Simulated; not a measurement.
# Ag2Gd2, r2SCAN: a self-consistent calculation at fixed positions

Program: an electronic-structure code (development build), plane waves with its own PAW datasets. The cell matches entry 1509358 of the Crystallography Open Database, at 1.049 times its volume per atom.

## Input

Lengths are in Å, energies in eV and positions fractional. Keys for the starting density, mixing and convergence are left out.

```yaml
crystal:
  lattice:
    - [7.43707605, 0.0, 0.0]
    - [0.0, 3.71853802, 0.0]
    - [0.0, 0.0, 3.71853802]
  atoms:
    - { symbol: Ag, position: [0.0, 0.0, 0.0] }
    - { symbol: Ag, position: [0.5, 0.0, 0.0] }
    - { symbol: Gd, position: [0.25, 0.5, 0.5] }
    - { symbol: Gd, position: [0.75, 0.5, 0.5] }
kpoints:
  mp_grid: { grid: [3, 5, 5], shift: [0.5, 0.5, 0.5] }
magnetization:
  spin_polarized: true
scf:
  occupations: { method: fermi_dirac }
hamiltonian:
  pseudopotentials: { kind: paw }
  xc: r2scan
basis:
  ecutwfc: 500
```

## Result

- Free energy: -33901.3495 eV per cell, -8475.3374 eV per atom (its zero depends on the PAW datasets)
- Energy extrapolated to zero smearing: -33901.2896 eV per cell
- Valence electrons: 74
- k-points at the start of the run: 12
- Spin: collinear
- Total spin moment of the cell: about 15.6 μB

Electrons near each atom are the smooth valence density's integral over a sphere (radii in Å: Ag 1.40, Gd 1.40). The spheres may overlap, only waves up to 11 Å⁻¹ are summed, and the values aren't ionic charges. The spin moments are the program's own, from other spheres that don't overlap.

| Atom | Electrons | Spin moment, μB |
|---|---|---|
| Ag 1 | 18.10 | 0.07 |
| Ag 2 | 18.10 | 0.07 |
| Gd 3 | 15.62 | 7.35 |
| Gd 4 | 15.62 | 7.35 |

Long-wave Fourier components of the smooth valence density, as its integral over the cell times exp(-iG·r), in electrons:

| h k l | d, Å | Re | Im |
|---|---|---|---|
| 2 0 0 | 3.719 | 4.63 | 0.00 |
| 0 0 1 | 3.719 | 4.66 | 0.00 |
| 0 1 0 | 3.719 | 4.66 | 0.00 |
| 2 0 1 | 2.629 | 40.9 | 0.00 |
| 2 0 -1 | 2.629 | 40.9 | 0.00 |
| 2 1 0 | 2.629 | 40.9 | 0.00 |
| 2 -1 0 | 2.629 | 40.9 | 0.00 |
| 0 1 1 | 2.629 | 40.9 | 0.00 |
| 0 1 -1 | 2.629 | 40.9 | 0.00 |
| 2 1 1 | 2.147 | 3.61 | 0.00 |
| 2 1 -1 | 2.147 | 3.61 | 0.00 |
| 2 -1 1 | 2.147 | 3.61 | 0.00 |
| 2 -1 -1 | 2.147 | 3.61 | 0.00 |
| 4 0 0 | 1.859 | 26.5 | 0.00 |

This state isn't known to be the ground state.
